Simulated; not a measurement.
# LaBAl2Cu2, a composed functional: a self-consistent calculation at fixed positions

Program: an electronic-structure code (development build), plane waves with its own PAW datasets. The cell is a known structure type with other elements put in, at an estimated volume. It was generated, and needn't be a real material.

## Input

Lengths are in Å, energies in eV and positions fractional. Keys for the starting density, mixing and convergence are left out.

```yaml
crystal:
  lattice:
    - [4.15345963, 0.0, 0.0]
    - [0.0, 4.15345963, 0.0]
    - [0.0, 0.0, 5.58460577]
  atoms:
    - { symbol: La, position: [0.0, 0.0, 0.5], spin: 0.0 }
    - { symbol: B, position: [0.0, 0.0, 0.0], spin: 0.0 }
    - { symbol: Al, position: [0.5, 0.5, 0.2537], spin: 0.0 }
    - { symbol: Al, position: [0.5, 0.5, 0.7463], spin: 0.0 }
    - { symbol: Cu, position: [0.0, 0.5, 0.0], spin: 1.0 }
    - { symbol: Cu, position: [0.5, 0.0, 0.0], spin: -1.0 }
kpoints:
  mp_grid: { grid: [3, 3, 2], shift: [0, 0, 0] }
magnetization:
  spin_polarized: true
scf:
  occupations: { method: gaussian, width: 0.0868 }
hamiltonian:
  pseudopotentials: { kind: paw }
  xc:
    exchange: pbe
    correlation: pbe
    exx: { coeff: 0.24, omega: 0.111 }
basis:
  ecutwfc: 420
```

## Result

The hybrid ran on the mesh above. Its free energy and density were then corrected to a 4×4×3 mesh, by adding the change that a PBE run showed between the two meshes.

- Free energy: -20735.3501 eV per cell, -3455.8917 eV per atom (its zero depends on the PAW datasets)
- Valence electrons: 58
- k-points at the start of the run: 8
- Spin: collinear
- Total spin moment of the cell: about -0.2 μB

Electrons near each atom are the smooth valence density's integral over a sphere (radii in Å: La 1.40, B 1.15, Al 1.40, Cu 1.40). The spheres may overlap, only waves up to 11 Å⁻¹ are summed, and the values aren't ionic charges. The spin moments are the program's own, from other spheres that don't overlap.

| Atom | Electrons | Spin moment, μB |
|---|---|---|
| La 1 | 8.22 | -0.03 |
| B 2 | 2.67 | -0.04 |
| Al 3 | 2.22 | -0.01 |
| Al 4 | 2.22 | -0.01 |
| Cu 5 | 18.98 | 0.00 |
| Cu 6 | 18.98 | 0.00 |

Long-wave Fourier components of the smooth valence density, as its integral over the cell times exp(-iG·r), in electrons:

| h k l | d, Å | Re | Im |
|---|---|---|---|
| 0 0 1 | 5.585 | 29.2 | 0.00 |
| 0 1 0 | 4.154 | 5.68 | 0.00 |
| 1 0 0 | 4.154 | 5.68 | 0.00 |
| 0 1 1 | 3.333 | -3.07 | 0.00 |
| 0 1 -1 | 3.333 | -3.07 | 0.00 |
| 1 0 1 | 3.333 | -3.08 | 0.00 |
| 1 0 -1 | 3.333 | -3.08 | 0.00 |
| 1 1 0 | 2.937 | -23.0 | 0.00 |
| 1 -1 0 | 2.937 | -23.0 | 0.00 |
| 0 0 2 | 2.792 | 32.1 | 0.00 |
| 1 1 1 | 2.599 | -29.1 | 0.00 |
| 1 1 -1 | 2.599 | -29.1 | 0.00 |
| 1 -1 1 | 2.599 | -29.1 | 0.00 |
| 1 -1 -1 | 2.599 | -29.1 | 0.00 |

This state isn't known to be the ground state.
